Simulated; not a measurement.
# Ga3Nb, a composed functional: a self-consistent calculation at fixed positions

Program: an electronic-structure code (development build), plane waves with its own PAW datasets. The cell is strained, with displaced atoms. It was generated, and needn't be a real material.

## Input

Lengths are in Å, energies in eV and positions fractional. Keys for the starting density, mixing and convergence are left out.

```yaml
crystal:
  lattice:
    - [0.006072, 3.77797, 0.107369]
    - [3.75238, 0.006072, -0.088155]
    - [1.980384, 1.768816, -4.234361]
  atoms:
    - { symbol: Ga, position: [0.441366, 0.569562, 0.990083] }
    - { symbol: Ga, position: [0.734215, 0.328047, 0.560324] }
    - { symbol: Ga, position: [0.297036, 0.806771, 0.460188] }
    - { symbol: Nb, position: [0.983002, 0.981775, 0.008116], spin: 1.0 }
kpoints:
  mp_grid: { grid: [3, 3, 3], shift: [0, 0, 0] }
magnetization:
  spin_polarized: true
scf:
  occupations: { method: fermi_dirac, width: 0.0368 }
hamiltonian:
  pseudopotentials: { kind: paw }
  xc:
    exchange: pbe
    correlation: pbe
    exx: { coeff: 0.129, omega: 0.269 }
basis:
  ecutwfc: 420
```

## Result

The hybrid ran on the mesh above. Its free energy and density were then corrected to a 5×5×4 mesh, by adding the change that a PBE run showed between the two meshes.

- Free energy: -15902.8881 eV per cell, -3975.7220 eV per atom (its zero depends on the PAW datasets)
- Valence electrons: 52
- k-points at the start of the run: 14
- Spin: collinear
- Total spin moment of the cell: about 0.0 μB

Electrons near each atom are the smooth valence density's integral over a sphere (radii in Å: Ga 1.40, Nb 1.40). The spheres may overlap, only waves up to 11 Å⁻¹ are summed, and the values aren't ionic charges. The spin moments are the program's own, from other spheres that don't overlap.

| Atom | Electrons | Spin moment, μB |
|---|---|---|
| Ga 1 | 12.57 | 0.00 |
| Ga 2 | 12.45 | 0.00 |
| Ga 3 | 12.37 | 0.00 |
| Nb 4 | 11.66 | -0.03 |

Long-wave Fourier components of the smooth valence density, as its integral over the cell times exp(-iG·r), in electrons:

| h k l | d, Å | Re | Im |
|---|---|---|---|
| 0 0 1 | 4.235 | -0.37 | 1.48 |
| 1 0 0 | 3.523 | -5.00 | -2.32 |
| 0 1 1 | 3.490 | 5.31 | 0.72 |
| 1 0 1 | 3.375 | -3.29 | -3.23 |
| 0 1 0 | 3.370 | -2.28 | 5.55 |
| 1 1 1 | 2.667 | 0.43 | 10.2 |
| 1 -1 0 | 2.652 | -3.79 | 0.81 |
| 1 -1 -1 | 2.327 | 22.4 | 10.4 |
| 1 0 -1 | 2.326 | 4.91 | -1.87 |
| 0 1 2 | 2.309 | -11.1 | 7.66 |
| 1 1 0 | 2.264 | 25.1 | -7.05 |
| 1 1 2 | 2.250 | 22.6 | -7.10 |
| 0 1 -1 | 2.206 | -5.75 | 5.57 |
| 1 0 2 | 2.201 | 3.77 | -4.96 |

This state isn't known to be the ground state.
